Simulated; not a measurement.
# Yb2S5SeLa2, a composed functional: a self-consistent calculation at fixed positions

Program: an electronic-structure code (development build), plane waves with its own PAW datasets. The cell is a crystal's, with a point defect. It was generated, and needn't be a real material.

## Input

Lengths are in Å, energies in eV and positions fractional. Keys for the starting density, mixing and convergence are left out.

```yaml
crystal:
  lattice:
    - [3.806102, 0.002367, 0.017191]
    - [1.899241, -6.208856, 0.006839]
    - [-0.041682, -0.002646, -9.563034]
  atoms:
    - { symbol: Yb, position: [0.984437, 0.000553, 0.999835] }
    - { symbol: Yb, position: [0.000283, 0.002737, 0.498851] }
    - { symbol: S, position: [0.358864, 0.283809, 0.940484] }
    - { symbol: S, position: [0.640409, 0.724399, 0.436115] }
    - { symbol: S, position: [0.638814, 0.717105, 0.058313] }
    - { symbol: S, position: [0.354198, 0.272039, 0.55937] }
    - { symbol: Se, position: [0.085241, 0.829264, 0.739433] }
    - { symbol: S, position: [0.912496, 0.173869, 0.24616] }
    - { symbol: La, position: [0.759284, 0.508331, 0.755703] }
    - { symbol: La, position: [0.273977, 0.487897, 0.253338] }
kpoints:
  mp_grid: { grid: [5, 3, 2], shift: [0.5, 0.0, 0.5] }
magnetization:
  spin_polarized: false
scf:
  occupations: { method: fermi_dirac }
  lower_state_search: standard
hamiltonian:
  pseudopotentials: { kind: paw }
  xc: { exchange: r2scan, correlation: pbe }
basis:
  ecutwfc: 500
```

## Result

- Free energy: -50164.4754 eV per cell, -5016.4475 eV per atom (its zero depends on the PAW datasets)
- Energy extrapolated to zero smearing: -50164.2751 eV per cell
- Valence electrons: 116
- k-points at the start of the run: 15
- Spin: not polarised

Electrons near each atom are the smooth valence density's integral over a sphere (radii in Å: Yb 1.40, S 1.32, Se 1.40, La 1.40). The spheres may overlap, only waves up to 11 Å⁻¹ are summed, and the values aren't ionic charges.

| Atom | Electrons |
|---|---|
| Yb 1 | 22.10 |
| Yb 2 | 22.17 |
| S 3 | 5.46 |
| S 4 | 5.45 |
| S 5 | 5.45 |
| S 6 | 5.46 |
| Se 7 | 15.42 |
| S 8 | 5.56 |
| La 9 | 8.20 |
| La 10 | 8.17 |

Long-wave Fourier components of the smooth valence density, as its integral over the cell times exp(-iG·r), in electrons:

| h k l | d, Å | Re | Im |
|---|---|---|---|
| 0 0 1 | 9.563 | -0.67 | 9.48 |
| 0 1 0 | 6.210 | 32.0 | 7.63 |
| 0 1 1 | 5.210 | -11.6 | 3.88 |
| 0 1 -1 | 5.207 | 9.56 | -4.93 |
| 0 0 2 | 4.781 | 21.2 | -0.68 |
| 0 1 2 | 3.789 | 39.3 | -9.27 |
| 0 1 -2 | 3.788 | 37.2 | -6.64 |
| 1 0 0 | 3.640 | 40.1 | -2.71 |
| 1 1 0 | 3.638 | 40.1 | 5.66 |
| 1 0 -1 | 3.412 | -2.78 | -5.83 |
| 1 1 -1 | 3.409 | 1.49 | -4.99 |
| 1 0 1 | 3.392 | 1.20 | 10.9 |
| 1 1 1 | 3.391 | -2.26 | 7.66 |
| 0 0 3 | 3.188 | 2.12 | -8.56 |

This state isn't known to be the ground state.
